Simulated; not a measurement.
# LaPt2, a composed functional: a self-consistent calculation at fixed positions

Program: an electronic-structure code (development build), plane waves with its own PAW datasets. The cell is a known structure type with other elements put in, at an estimated volume. It was generated, and needn't be a real material.

## Input

Lengths are in Å, energies in eV and positions fractional. Keys for the starting density, mixing and convergence are left out.

```yaml
crystal:
  lattice:
    - [0.0, 3.726273, 0.0]
    - [3.726273, 0.0, 0.0]
    - [1.863136, 1.863136, -4.530587]
  atoms:
    - { symbol: La, position: [0.0, 0.0, 0.0] }
    - { symbol: Pt, position: [0.342, 0.342, 0.316] }
    - { symbol: Pt, position: [0.658, 0.658, 0.684] }
kpoints:
  mp_grid: { grid: [5, 5, 4], shift: [0.5, 0.5, 0.5] }
magnetization:
  spin_polarized: false
scf:
  occupations: { method: methfessel_paxton, width: 0.0225 }
  lower_state_search: "off"
hamiltonian:
  pseudopotentials: { kind: paw }
  xc:
    exchange: { pbe: { weight: 1.0, kappa: 0.87, mu: 0.2245 } }
    correlation: lda
basis:
  ecutwfc: 420
```

## Result

- Free energy: -31572.2443 eV per cell, -10524.0814 eV per atom (its zero depends on the PAW datasets)
- Energy extrapolated to zero smearing: -31572.2441 eV per cell
- Valence electrons: 47
- k-points at the start of the run: 30
- Spin: not polarised

Electrons near each atom are the smooth valence density's integral over a sphere (radii in Å: La 1.40, Pt 1.40). The spheres may overlap, only waves up to 11 Å⁻¹ are summed, and the values aren't ionic charges.

| Atom | Electrons |
|---|---|
| La 1 | 8.41 |
| Pt 2 | 17.01 |
| Pt 3 | 17.01 |

Long-wave Fourier components of the smooth valence density, as its integral over the cell times exp(-iG·r), in electrons:

| h k l | d, Å | Re | Im |
|---|---|---|---|
| 0 0 1 | 4.531 | -4.73 | 0.00 |
| 0 1 0 | 3.446 | -8.42 | 0.00 |
| 0 1 1 | 3.446 | -8.42 | 0.00 |
| 1 0 0 | 3.446 | -8.42 | 0.00 |
| 1 0 1 | 3.446 | -8.42 | 0.00 |
| 1 -1 0 | 2.635 | 22.2 | 0.00 |
| 1 1 1 | 2.635 | 22.2 | 0.00 |
| 0 1 -1 | 2.346 | 18.7 | 0.00 |
| 1 0 -1 | 2.346 | 18.7 | 0.00 |
| 0 1 2 | 2.346 | 18.7 | 0.00 |
| 1 0 2 | 2.346 | 18.7 | 0.00 |
| 1 1 0 | 2.278 | -4.06 | 0.00 |
| 1 1 2 | 2.278 | -4.06 | 0.00 |
| 1 -1 1 | 2.278 | -4.06 | 0.00 |

This state isn't known to be the ground state.
